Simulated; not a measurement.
# Au4I4, PBE: a self-consistent calculation at fixed positions

Program: an electronic-structure code (development build), plane waves with its own PAW datasets. The cell is strained, with displaced atoms. It was generated, and needn't be a real material.

## Input

Lengths are in Å, energies in eV and positions fractional. Keys for the starting density, mixing and convergence are left out.

```yaml
crystal:
  lattice:
    - [4.352121, 0.012014, 0.001119]
    - [0.012014, 4.335513, 0.003247]
    - [0.003533, 0.010247, 13.765283]
  atoms:
    - { symbol: Au, position: [0.039606, 0.905332, 0.001475] }
    - { symbol: Au, position: [0.500592, 0.032418, 0.500068] }
    - { symbol: Au, position: [0.465396, 0.569289, 0.998665] }
    - { symbol: Au, position: [0.985537, 0.541497, 0.51619] }
    - { symbol: I, position: [0.266883, 0.183034, 0.158062] }
    - { symbol: I, position: [0.294941, 0.321714, 0.636458] }
    - { symbol: I, position: [0.787578, 0.73811, 0.334898] }
    - { symbol: I, position: [0.652986, 0.727901, 0.855715] }
kpoints:
  mp_grid: { grid: [4, 4, 2], shift: [0.5, 0.0, 0.0] }
magnetization:
  spin_polarized: false
scf:
  occupations: { method: gaussian, width: 0.0286 }
  lower_state_search: "off"
hamiltonian:
  pseudopotentials: { kind: paw }
  xc: pbe
basis:
  ecutwfc: 420
```

## Result

- Free energy: -82646.1101 eV per cell, -10330.7638 eV per atom (its zero depends on the PAW datasets)
- Energy extrapolated to zero smearing: -82646.1101 eV per cell
- Valence electrons: 144
- k-points at the start of the run: 16
- Spin: not polarised

Electrons near each atom are the smooth valence density's integral over a sphere (radii in Å: Au 1.40, I 1.40). The spheres may overlap, only waves up to 11 Å⁻¹ are summed, and the values aren't ionic charges.

| Atom | Electrons |
|---|---|
| Au 1 | 17.99 |
| Au 2 | 17.85 |
| Au 3 | 18.26 |
| Au 4 | 17.97 |
| I 5 | 15.06 |
| I 6 | 15.37 |
| I 7 | 15.04 |
| I 8 | 15.38 |

Long-wave Fourier components of the smooth valence density, as its integral over the cell times exp(-iG·r), in electrons:

| h k l | d, Å | Re | Im |
|---|---|---|---|
| 0 0 1 | 13.765 | 0.09 | -0.73 |
| 0 0 2 | 6.883 | 49.1 | -4.35 |
| 0 0 3 | 4.588 | -0.08 | 14.7 |
| 1 0 0 | 4.352 | -9.46 | -7.53 |
| 0 1 0 | 4.335 | -4.01 | 17.6 |
| 1 0 1 | 4.150 | -3.41 | -15.4 |
| 1 0 -1 | 4.149 | -5.27 | 1.69 |
| 0 1 1 | 4.137 | 4.00 | 5.25 |
| 0 1 -1 | 4.133 | 4.85 | 26.5 |
| 1 0 2 | 3.679 | -40.1 | -9.53 |
| 1 0 -2 | 3.678 | 41.7 | -3.59 |
| 0 1 2 | 3.671 | -42.0 | 12.0 |
| 0 1 -2 | 3.666 | 39.9 | 11.0 |
| 0 0 4 | 3.441 | 16.5 | -8.60 |

This state isn't known to be the ground state.
